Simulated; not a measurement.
# OsF6K, r2SCAN: a self-consistent calculation at fixed positions

Program: an electronic-structure code (development build), plane waves with its own PAW datasets. The cell is disordered. It was generated, and needn't be a real material.

## Input

Lengths are in Å, energies in eV and positions fractional. Keys for the starting density, mixing and convergence are left out.

```yaml
crystal:
  lattice:
    - [4.38666, 0.209552, -0.288557]
    - [0.927818, 5.663751, 0.025716]
    - [-0.070387, -0.774222, 5.221933]
  atoms:
    - { symbol: Os, position: [0.650735, 0.79659, 0.320561] }
    - { symbol: F, position: [0.129749, 0.043517, 0.433222] }
    - { symbol: F, position: [0.827378, 0.397209, 0.468134] }
    - { symbol: F, position: [0.269565, 0.495317, 0.802177] }
    - { symbol: F, position: [0.332806, 0.434844, 0.229796] }
    - { symbol: F, position: [0.442893, 0.228398, 0.481196] }
    - { symbol: F, position: [0.149232, 0.71721, 0.093448] }
    - { symbol: K, position: [0.86958, 0.185363, 0.936347] }
kpoints:
  mp_grid: { grid: [4, 3, 4], shift: [0.5, 0.0, 0.5] }
magnetization:
  spin_polarized: false
scf:
  occupations: { method: methfessel_paxton, width: 0.0116 }
  lower_state_search: "off"
hamiltonian:
  pseudopotentials: { kind: paw }
  xc: r2scan
basis:
  ecutwfc: 500
```

## Result

- Free energy: -17780.8187 eV per cell, -2222.6023 eV per atom (its zero depends on the PAW datasets)
- Energy extrapolated to zero smearing: -17780.8186 eV per cell
- Valence electrons: 67
- k-points at the start of the run: 24
- Spin: not polarised

Electrons near each atom are the smooth valence density's integral over a sphere (radii in Å: Os 1.40, F 0.96, K 1.40). The spheres may overlap, only waves up to 11 Å⁻¹ are summed, and the values aren't ionic charges.

| Atom | Electrons |
|---|---|
| Os 1 | 13.82 |
| F 2 | 6.56 |
| F 3 | 6.54 |
| F 4 | 6.51 |
| F 5 | 6.50 |
| F 6 | 6.47 |
| F 7 | 6.54 |
| K 8 | 7.80 |

Long-wave Fourier components of the smooth valence density, as the integral over the cell of the density times exp(-iG·r), in electrons:

| h k l | d, Å | Re | Im |
|---|---|---|---|
| 0 1 0 | 5.568 | -5.45 | -2.78 |
| 0 0 1 | 5.217 | -9.44 | -17.1 |
| 1 0 0 | 4.298 | -1.03 | -3.51 |
| 0 1 -1 | 4.076 | -15.1 | 8.90 |
| 1 1 0 | 3.785 | 1.66 | 4.73 |
| 0 1 1 | 3.585 | 5.94 | 2.87 |
| 1 0 -1 | 3.415 | 4.49 | -10.7 |
| 1 1 -1 | 3.286 | 13.6 | 3.77 |
| 1 0 1 | 3.228 | 9.55 | 0.10 |
| 1 -1 0 | 3.116 | 4.83 | 8.13 |
| 1 1 1 | 2.881 | 8.31 | 16.3 |
| 0 2 0 | 2.784 | -5.28 | 4.27 |
| 1 -1 1 | 2.711 | -8.10 | 3.85 |
| 1 -1 -1 | 2.641 | -6.22 | 17.3 |

This state isn't known to be the ground state.
